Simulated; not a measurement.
# Ag4Se6Ge2, r2SCAN +U: a self-consistent calculation at fixed positions

Program: an electronic-structure code (development build), plane waves with its own PAW datasets. The cell is a known structure type with other elements put in, at an estimated volume. It was generated, and needn't be a real material.

## Input

Lengths are in Å, energies in eV and positions fractional. Keys for the starting density, mixing and convergence are left out.

```yaml
crystal:
  lattice:
    - [6.162243, 3.699645, 0.0]
    - [6.162243, -3.699645, 0.0]
    - [0.0, 0.0, -6.631036]
  atoms:
    - { symbol: Ag, position: [0.998, 0.306, 0.027] }
    - { symbol: Ag, position: [0.002, 0.694, 0.527] }
    - { symbol: Ag, position: [0.694, 0.002, 0.027] }
    - { symbol: Ag, position: [0.306, 0.998, 0.527] }
    - { symbol: Se, position: [0.319, 0.681, 0.689] }
    - { symbol: Se, position: [0.681, 0.319, 0.189] }
    - { symbol: Se, position: [0.948, 0.336, 0.596] }
    - { symbol: Se, position: [0.052, 0.664, 0.096] }
    - { symbol: Se, position: [0.664, 0.052, 0.596] }
    - { symbol: Se, position: [0.336, 0.948, 0.096] }
    - { symbol: Ge, position: [0.405, 0.595, 0.048] }
    - { symbol: Ge, position: [0.595, 0.405, 0.548] }
kpoints:
  mp_grid: { grid: [3, 3, 3], shift: [0.5, 0.5, 0.0] }
magnetization:
  spin_polarized: false
scf:
  occupations: { method: gaussian, width: 0.0926 }
  lower_state_search: "off"
hamiltonian:
  pseudopotentials: { kind: paw }
  xc: r2scan
  hubbard:
    projectors: all-electron-ortho-atomic
    sites: [{ species: Ag, l: d, u_eff: 2.72 }]
basis:
  ecutwfc: 500
```

## Result

- Free energy: -71890.1605 eV per cell, -5990.8467 eV per atom (its zero depends on the PAW datasets)
- Energy extrapolated to zero smearing: -71890.1605 eV per cell
- Valence electrons: 200
- k-points at the start of the run: 8
- Spin: not polarised

Electrons near each atom are the smooth valence density's integral over a sphere (radii in Å: Ag 1.40, Se 1.40, Ge 1.40). The spheres may overlap, only waves up to 11 Å⁻¹ are summed, and the values aren't ionic charges.

| Atom | Electrons |
|---|---|
| Ag 1 | 18.03 |
| Ag 2 | 18.03 |
| Ag 3 | 18.03 |
| Ag 4 | 18.03 |
| Se 5 | 15.29 |
| Se 6 | 15.29 |
| Se 7 | 15.06 |
| Se 8 | 15.06 |
| Se 9 | 15.06 |
| Se 10 | 15.06 |
| Ge 11 | 13.16 |
| Ge 12 | 13.16 |

Eigenvalues of the Hubbard occupation matrices (for one spin):

- Ag 1 4d: 0.98 0.99 0.99 1.00 1.00
- Ag 2 4d: 0.98 0.99 0.99 1.00 1.00
- Ag 3 4d: 0.98 0.99 0.99 1.00 1.00
- Ag 4 4d: 0.98 0.99 0.99 1.00 1.00

Long-wave Fourier components of the smooth valence density, as its integral over the cell times exp(-iG·r), in electrons:

| h k l | d, Å | Re | Im |
|---|---|---|---|
| 0 1 0 | 6.344 | 2.30 | 0.00 |
| 1 0 0 | 6.344 | 2.30 | 0.00 |
| 1 1 0 | 6.162 | 18.5 | 0.00 |
| 0 1 1 | 4.584 | -5.64 | -0.17 |
| 0 1 -1 | 4.584 | 5.64 | -0.17 |
| 1 0 1 | 4.584 | 5.64 | 0.17 |
| 1 0 -1 | 4.584 | -5.64 | 0.17 |
| 1 -1 0 | 3.700 | -66.1 | 0.00 |
| 1 2 0 | 3.592 | -73.0 | 0.00 |
| 2 1 0 | 3.592 | -73.0 | 0.00 |
| 0 0 2 | 3.316 | 67.4 | -88.7 |
| 1 -1 1 | 3.231 | -19.0 | 36.0 |
| 1 -1 -1 | 3.231 | 19.0 | 36.0 |
| 0 2 0 | 3.172 | 6.51 | 0.00 |

This state isn't known to be the ground state.
